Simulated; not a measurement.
# P2Ni2Y, a composed functional: a self-consistent calculation at fixed positions

Program: an electronic-structure code (development build), plane waves with its own PAW datasets. The cell is strained, with displaced atoms. It was generated, and needn't be a real material.

## Input

Lengths are in Å, energies in eV and positions fractional. Keys for the starting density, mixing and convergence are left out.

```yaml
crystal:
  lattice:
    - [0.013831, 3.972791, 0.020611]
    - [3.88618, 0.013831, 0.056165]
    - [1.882095, 1.96839, -4.641874]
  atoms:
    - { symbol: P, position: [0.368229, 0.367341, 0.258471] }
    - { symbol: P, position: [0.613162, 0.625401, 0.768521] }
    - { symbol: Ni, position: [0.724753, 0.224586, 0.486925], spin: 2.0 }
    - { symbol: Ni, position: [0.220124, 0.771292, 0.5038], spin: 2.0 }
    - { symbol: "Y", position: [0.976725, 0.017684, 0.017632] }
kpoints:
  mp_grid: { grid: [3, 3, 2], shift: [0, 0, 0] }
magnetization:
  spin_polarized: true
scf:
  occupations: { method: fermi_dirac }
hamiltonian:
  pseudopotentials: { kind: paw }
  xc:
    exchange: pbe
    correlation: pbe
    exx: { coeff: 0.119, omega: 0.143 }
basis:
  ecutwfc: 420
```

## Result

The hybrid ran on the mesh above. Its free energy and density were then corrected to a 5×5×4 mesh, by adding the change that a PBE run showed between the two meshes.

- Free energy: -17044.0991 eV per cell, -3408.8198 eV per atom (its zero depends on the PAW datasets)
- Valence electrons: 57
- k-points at the start of the run: 10
- Spin: collinear, with every site's spin moment under 0.01 μB

Electrons near each atom are the smooth valence density's integral over a sphere (radii in Å: P 1.39, Ni 1.38, Y 1.40). The spheres may overlap, only waves up to 11 Å⁻¹ are summed, and the values aren't ionic charges.

| Atom | Electrons |
|---|---|
| P 1 | 5.13 |
| P 2 | 4.92 |
| Ni 3 | 18.19 |
| Ni 4 | 18.15 |
| Y 5 | 8.94 |

Long-wave Fourier components of the smooth valence density, as its integral over the cell times exp(-iG·r), in electrons:

| h k l | d, Å | Re | Im |
|---|---|---|---|
| 0 0 1 | 4.679 | -23.9 | -1.82 |
| 1 0 0 | 3.670 | 3.19 | 0.82 |
| 1 0 1 | 3.643 | 3.94 | 0.55 |
| 0 1 0 | 3.625 | 7.27 | -0.74 |
| 0 1 1 | 3.552 | -3.34 | -1.43 |
| 1 1 1 | 2.787 | -17.6 | -5.97 |
| 1 -1 0 | 2.768 | -18.2 | -2.86 |
| 0 1 -1 | 2.467 | 3.17 | 0.20 |
| 1 0 -1 | 2.466 | 3.61 | 0.99 |
| 1 0 2 | 2.441 | 3.07 | -0.97 |
| 1 1 0 | 2.424 | 27.5 | 4.61 |
| 0 1 2 | 2.399 | 10.8 | -0.99 |
| 1 -1 1 | 2.396 | 27.3 | 5.10 |
| 1 -1 -1 | 2.369 | 26.8 | 4.42 |

This state isn't known to be the ground state.
